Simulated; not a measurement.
# Te2MoCl6Na, r2SCAN: a self-consistent calculation at fixed positions

Program: an electronic-structure code (development build), plane waves with its own PAW datasets. The cell is a known structure type with other elements put in, at an estimated volume. It was generated, and needn't be a real material.

## Input

Lengths are in Å, energies in eV and positions fractional. Keys for the starting density, mixing and convergence are left out.

```yaml
crystal:
  lattice:
    - [0.0, 4.9886533, 4.9886533]
    - [4.9886533, 0.0, 4.9886533]
    - [4.9886533, 4.9886533, 0.0]
  atoms:
    - { symbol: Te, position: [0.75, 0.75, 0.75] }
    - { symbol: Te, position: [0.25, 0.25, 0.25] }
    - { symbol: Mo, position: [0.5, 0.5, 0.5] }
    - { symbol: Cl, position: [0.26496, 0.73504, 0.73504] }
    - { symbol: Cl, position: [0.73504, 0.26496, 0.73504] }
    - { symbol: Cl, position: [0.73504, 0.26496, 0.26496] }
    - { symbol: Cl, position: [0.26496, 0.73504, 0.26496] }
    - { symbol: Cl, position: [0.73504, 0.73504, 0.26496] }
    - { symbol: Cl, position: [0.26496, 0.26496, 0.73504] }
    - { symbol: Na, position: [0.0, 0.0, 0.0] }
kpoints:
  mp_grid: { grid: [3, 3, 3], shift: [0.0, 0.0, 0.0] }
magnetization:
  spin_polarized: false
scf:
  occupations: { method: fermi_dirac, width: 0.0163 }
  lower_state_search: "off"
hamiltonian:
  pseudopotentials: { kind: paw }
  xc: r2scan
basis:
  ecutwfc: 500
```

## Result

- Free energy: -26952.6727 eV per cell, -2695.2673 eV per atom (its zero depends on the PAW datasets)
- Energy extrapolated to zero smearing: -26952.6682 eV per cell
- Valence electrons: 97
- k-points at the start of the run: 4
- Spin: not polarised

Electrons near each atom are the smooth valence density's integral over a sphere (radii in Å: Te 1.40, Mo 1.40, Cl 1.28, Na 1.40). The spheres may overlap, only waves up to 11 Å⁻¹ are summed, and the values aren't ionic charges.

| Atom | Electrons |
|---|---|
| Te 1 | 13.79 |
| Te 2 | 13.79 |
| Mo 3 | 12.72 |
| Cl 4 | 6.23 |
| Cl 5 | 6.23 |
| Cl 6 | 6.23 |
| Cl 7 | 6.23 |
| Cl 8 | 6.23 |
| Cl 9 | 6.23 |
| Na 10 | 8.35 |

Long-wave Fourier components of the smooth valence density, as its integral over the cell times exp(-iG·r), in electrons:

| h k l | d, Å | Re | Im |
|---|---|---|---|
| 0 0 1 | 5.760 | -6.80 | 0.00 |
| 0 1 0 | 5.760 | -6.80 | 0.00 |
| 1 0 0 | 5.760 | -6.80 | 0.00 |
| 1 1 1 | 5.760 | -6.80 | 0.00 |
| 0 1 1 | 4.989 | 3.99 | 0.00 |
| 1 0 1 | 4.989 | 3.99 | 0.00 |
| 1 1 0 | 4.989 | 3.99 | 0.00 |
| 0 1 -1 | 3.527 | 28.7 | 0.00 |
| 1 0 -1 | 3.527 | 28.7 | 0.00 |
| 1 1 2 | 3.527 | 28.7 | 0.00 |
| 1 2 1 | 3.527 | 28.7 | 0.00 |
| 1 -1 0 | 3.527 | 28.7 | 0.00 |
| 2 1 1 | 3.527 | 28.7 | 0.00 |
| 0 1 2 | 3.008 | -0.33 | 0.00 |

This state isn't known to be the ground state.
